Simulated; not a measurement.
# FeNbF6, r2SCAN: a self-consistent calculation at fixed positions

Program: an electronic-structure code (development build), plane waves with its own PAW datasets. The cell is a known structure type with other elements put in, at an estimated volume. It was generated, and needn't be a real material.

## Input

Lengths are in Å, energies in eV and positions fractional. Keys for the starting density, mixing and convergence are left out.

```yaml
crystal:
  lattice:
    - [5.27878125, 0.0, 0.0]
    - [-2.63939112, 4.57156199, 0.0]
    - [0.0, -3.04770503, 4.70499732]
  atoms:
    - { symbol: Fe, position: [0.5, 0.0, 0.5] }
    - { symbol: Nb, position: [0.0, 0.0, 0.0] }
    - { symbol: F, position: [0.3427, 0.4819, 0.2427] }
    - { symbol: F, position: [0.7608, 0.1035, 0.2427] }
    - { symbol: F, position: [0.1392, 0.9, 0.2427] }
    - { symbol: F, position: [0.6573, 0.5181, 0.7573] }
    - { symbol: F, position: [0.2392, 0.8965, 0.7573] }
    - { symbol: F, position: [0.8608, 0.1, 0.7573] }
kpoints:
  mp_grid: { grid: [4, 5, 4], shift: [0.0, 0.5, 0.0] }
magnetization:
  spin_polarized: true
scf:
  occupations: { method: methfessel_paxton, width: 0.1379 }
hamiltonian:
  pseudopotentials: { kind: paw }
  xc: r2scan
basis:
  ecutwfc: 500
```

## Result

- Free energy: -13913.7988 eV per cell, -1739.2248 eV per atom (its zero depends on the PAW datasets)
- Energy extrapolated to zero smearing: -13913.7999 eV per cell
- Valence electrons: 71
- k-points at the start of the run: 42
- Spin: collinear
- Total spin moment of the cell: about 3.0 μB

Electrons near each atom are the smooth valence density's integral over a sphere (radii in Å: Fe 1.40, Nb 1.40, F 0.96). The spheres may overlap, only waves up to 11 Å⁻¹ are summed, and the values aren't ionic charges. The spin moments are the program's own, from other spheres that don't overlap.

| Atom | Electrons | Spin moment, μB |
|---|---|---|
| Fe 1 | 15.31 | 3.43 |
| Nb 2 | 12.18 | -0.43 |
| F 3 | 6.79 | 0.02 |
| F 4 | 6.80 | 0.01 |
| F 5 | 6.79 | 0.02 |
| F 6 | 6.79 | 0.02 |
| F 7 | 6.80 | 0.01 |
| F 8 | 6.79 | 0.02 |

Long-wave Fourier components of the smooth valence density, as its integral over the cell times exp(-iG·r), in electrons:

| h k l | d, Å | Re | Im |
|---|---|---|---|
| 0 0 1 | 4.705 | -2.36 | 0.00 |
| 1 0 0 | 4.349 | -2.19 | 0.00 |
| 1 -1 0 | 4.349 | -2.25 | 0.00 |
| 0 1 -1 | 4.349 | -2.24 | 0.00 |
| 0 1 0 | 3.837 | 28.1 | 0.00 |
| 1 0 -1 | 3.837 | 28.1 | 0.00 |
| 1 -1 1 | 3.837 | 28.1 | 0.00 |
| 0 1 -2 | 2.793 | 10.7 | 0.00 |
| 1 0 1 | 2.793 | 10.8 | 0.00 |
| 1 -1 -1 | 2.793 | 10.7 | 0.00 |
| 1 1 -1 | 2.639 | 2.96 | 0.00 |
| 1 -2 1 | 2.639 | 2.89 | 0.00 |
| 2 -1 0 | 2.639 | 3.00 | 0.00 |
| 0 1 1 | 2.402 | -5.72 | 0.00 |

This state isn't known to be the ground state.
